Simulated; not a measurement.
# Pb2Ga4O8, a composed functional: a self-consistent calculation at fixed positions

Program: an electronic-structure code (development build), plane waves with its own PAW datasets. The cell is a known structure type with other elements put in, at an estimated volume, with no exact symmetry. It was generated, and needn't be a real material.

## Input

Lengths are in Å, energies in eV and positions fractional. Keys for the starting density, mixing and convergence are left out.

```yaml
crystal:
  lattice:
    - [2.88012408, -0.03102997, 4.61885681]
    - [0.00021898, 8.62692494, -0.05841323]
    - [-2.56328625, -0.03116785, 4.62697852]
  atoms:
    - { symbol: Pb, position: [0.058759, 0.258606, 0.965153] }
    - { symbol: Pb, position: [0.938264, 0.756901, 0.011264] }
    - { symbol: Ga, position: [0.310047, 0.042049, 0.383187] }
    - { symbol: Ga, position: [0.645494, 0.938532, 0.681012] }
    - { symbol: Ga, position: [0.638512, 0.55667, 0.770407] }
    - { symbol: Ga, position: [0.331557, 0.449567, 0.385384] }
    - { symbol: O, position: [0.384646, 0.069431, 0.991044] }
    - { symbol: O, position: [0.381445, 0.456055, 0.981433] }
    - { symbol: O, position: [0.973085, 0.00857, 0.684607] }
    - { symbol: O, position: [0.015538, 0.491037, 0.670762] }
    - { symbol: O, position: [0.631028, 0.844783, 0.326831] }
    - { symbol: O, position: [0.669896, 0.553829, 0.331345] }
    - { symbol: O, position: [0.644617, 0.738231, 0.858708] }
    - { symbol: O, position: [0.377182, 0.2413, 0.47574] }
kpoints:
  mp_grid: { grid: [4, 2, 4], shift: [0.0, 0.0, 0.5] }
magnetization:
  spin_polarized: false
scf:
  occupations: { method: methfessel_paxton, width: 0.1479 }
  lower_state_search: "off"
hamiltonian:
  pseudopotentials: { kind: paw }
  xc: { exchange: { rpw86: 0.69, pbe: 0.31 }, correlation: pbe }
basis:
  ecutwfc: 420
```

## Result

- Free energy: -43712.9462 eV per cell, -3122.3533 eV per atom (its zero depends on the PAW datasets)
- Energy extrapolated to zero smearing: -43712.9462 eV per cell
- Valence electrons: 128
- k-points at the start of the run: 16
- Spin: not polarised

Electrons near each atom are the smooth valence density's integral over a sphere (radii in Å: Pb 1.40, Ga 1.40, O 0.95). The spheres may overlap, only waves up to 11 Å⁻¹ are summed, and the values aren't ionic charges.

| Atom | Electrons |
|---|---|
| Pb 1 | 11.83 |
| Pb 2 | 12.40 |
| Ga 3 | 12.85 |
| Ga 4 | 12.53 |
| Ga 5 | 14.42 |
| Ga 6 | 13.21 |
| O 7 | 5.64 |
| O 8 | 5.90 |
| O 9 | 5.73 |
| O 10 | 5.80 |
| O 11 | 5.71 |
| O 12 | 5.60 |
| O 13 | 5.91 |
| O 14 | 5.71 |

Long-wave Fourier components of the smooth valence density, as the integral over the cell of the density times exp(-iG·r), in electrons:

| h k l | d, Å | Re | Im |
|---|---|---|---|
| 0 1 0 | 8.626 | -2.90 | 3.99 |
| 1 0 0 | 4.758 | -14.3 | -0.16 |
| 0 0 1 | 4.623 | 0.23 | 12.2 |
| 1 0 1 | 4.623 | -3.78 | 14.2 |
| 0 2 0 | 4.313 | 23.2 | 2.26 |
| 1 -1 0 | 4.178 | 35.0 | 1.97 |
| 1 1 0 | 4.155 | -31.0 | -4.49 |
| 1 -1 1 | 4.098 | -7.85 | 0.98 |
| 0 1 -1 | 4.087 | 2.43 | 5.67 |
| 0 1 1 | 4.063 | -11.6 | 5.71 |
| 1 1 1 | 4.052 | 7.05 | -5.29 |
| 1 -2 0 | 3.206 | -19.0 | -6.84 |
| 1 2 0 | 3.185 | -21.0 | -5.66 |
| 1 -2 1 | 3.175 | -33.7 | -4.13 |

This state isn't known to be the ground state.
